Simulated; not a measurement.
# S2Au3Cs, PBE: a self-consistent calculation at fixed positions

Program: an electronic-structure code (development build), plane waves with its own PAW datasets. The cell is strained, with displaced atoms. It was generated, and needn't be a real material.

## Input

Lengths are in Å, energies in eV and positions fractional. Keys for the starting density, mixing and convergence are left out.

```yaml
crystal:
  lattice:
    - [6.270283, -0.440554, -0.102006]
    - [-3.516672, 5.526213, 0.1232]
    - [-0.083687, 0.068395, 5.224591]
  atoms:
    - { symbol: S, position: [0.671531, 0.331878, 0.304991] }
    - { symbol: S, position: [0.328579, 0.676141, 0.708735] }
    - { symbol: Au, position: [0.509885, 0.986413, 0.005289] }
    - { symbol: Au, position: [0.997838, 0.505408, 0.002744] }
    - { symbol: Au, position: [0.486294, 0.508055, 0.993747] }
    - { symbol: Cs, position: [0.026483, 0.98945, 0.507478] }
kpoints:
  mp_grid: { grid: [4, 4, 4], shift: [0.0, 0.5, 0.0] }
magnetization:
  spin_polarized: false
scf:
  occupations: { method: gaussian, width: 0.2697 }
  lower_state_search: "off"
hamiltonian:
  pseudopotentials: { kind: paw }
  xc: pbe
basis:
  ecutwfc: 420
```

## Result

- Free energy: -46925.4608 eV per cell, -7820.9101 eV per atom (its zero depends on the PAW datasets)
- Energy extrapolated to zero smearing: -46925.4608 eV per cell
- Valence electrons: 78
- k-points at the start of the run: 32
- Spin: not polarised

Electrons near each atom are the smooth valence density's integral over a sphere (radii in Å: S 1.32, Au 1.40, Cs 1.40). The spheres may overlap, only waves up to 11 Å⁻¹ are summed, and the values aren't ionic charges.

| Atom | Electrons |
|---|---|
| S 1 | 5.38 |
| S 2 | 5.58 |
| Au 3 | 17.92 |
| Au 4 | 18.00 |
| Au 5 | 17.81 |
| Cs 6 | 6.68 |

Long-wave Fourier components of the smooth valence density, as the integral over the cell of the density times exp(-iG·r), in electrons:

| h k l | d, Å | Re | Im |
|---|---|---|---|
| 1 -1 0 | 5.720 | -15.6 | 2.26 |
| 0 1 0 | 5.265 | -14.4 | 3.22 |
| 0 0 1 | 5.221 | 39.3 | 0.21 |
| 1 0 0 | 5.053 | -14.3 | -1.11 |
| 1 -1 -1 | 3.935 | -11.5 | 3.41 |
| 1 -1 1 | 3.782 | -22.4 | 5.80 |
| 0 1 1 | 3.751 | -22.9 | 1.85 |
| 0 1 -1 | 3.665 | -11.1 | 2.71 |
| 1 0 -1 | 3.655 | -22.3 | 0.45 |
| 1 0 1 | 3.608 | -10.8 | 0.12 |
| 1 -2 0 | 3.260 | -2.89 | 0.85 |
| 2 -1 0 | 3.110 | -3.68 | -7.02 |
| 1 1 0 | 2.888 | -3.85 | -0.02 |
| 2 -2 0 | 2.860 | 33.3 | -0.44 |

This state isn't known to be the ground state.
